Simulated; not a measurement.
# PtMg, a composed functional: a self-consistent calculation at fixed positions

Program: an electronic-structure code (development build), plane waves with its own PAW datasets. The cell is a known structure type with other elements put in, at an estimated volume, with no exact symmetry. It was generated, and needn't be a real material.

## Input

Lengths are in Å, energies in eV and positions fractional. Keys for the starting density, mixing and convergence are left out.

```yaml
crystal:
  lattice:
    - [3.14559496, 0.04721579, -0.01892996]
    - [0.04721579, 3.1786103, -0.11165541]
    - [-0.01892996, -0.11165541, 3.2184511]
  atoms:
    - { symbol: Pt, position: [0.513581, 0.530649, 0.490948] }
    - { symbol: Mg, position: [0.997898, 0.998117, 0.010926] }
kpoints:
  mp_grid: { grid: [6, 6, 6], shift: [0.0, 0.0, 0.0] }
magnetization:
  spin_polarized: false
scf:
  occupations: { method: gaussian, width: 0.0262 }
  lower_state_search: "off"
hamiltonian:
  pseudopotentials: { kind: paw }
  xc:
    exchange: { pbe: { weight: 1.0, kappa: 1.093, mu: 0.2349 } }
    correlation: lda
basis:
  ecutwfc: 420
```

## Result

- Free energy: -14587.9443 eV per cell, -7293.9721 eV per atom (its zero depends on the PAW datasets)
- Energy extrapolated to zero smearing: -14587.9438 eV per cell
- Valence electrons: 28
- k-points at the start of the run: 112
- Spin: not polarised

Electrons near each atom are the smooth valence density's integral over a sphere (radii in Å: Pt 1.40, Mg 1.40). The spheres may overlap, only waves up to 11 Å⁻¹ are summed, and the values aren't ionic charges.

| Atom | Electrons |
|---|---|
| Pt 1 | 17.06 |
| Mg 2 | 9.27 |

Long-wave Fourier components of the smooth valence density, as its integral over the cell times exp(-iG·r), in electrons:

| h k l | d, Å | Re | Im |
|---|---|---|---|
| 0 0 1 | 3.212 | -4.28 | -1.18 |
| 0 1 0 | 3.172 | -3.98 | 2.31 |
| 1 0 0 | 3.144 | -4.11 | 1.08 |
| 0 1 -1 | 2.340 | 14.2 | -1.51 |
| 1 1 0 | 2.267 | 13.7 | -1.99 |
| 1 0 -1 | 2.259 | 13.8 | -0.60 |
| 1 0 1 | 2.236 | 13.8 | -0.56 |
| 1 -1 0 | 2.201 | 13.5 | 0.81 |
| 0 1 1 | 2.183 | 13.3 | -1.34 |
| 1 1 -1 | 1.904 | 0.05 | 2.44 |
| 1 -1 1 | 1.851 | 0.02 | -1.27 |
| 1 1 1 | 1.804 | 0.27 | 0.91 |
| 1 -1 -1 | 1.782 | 0.23 | 0.11 |
| 0 0 2 | 1.606 | 8.80 | -0.22 |

This state isn't known to be the ground state.
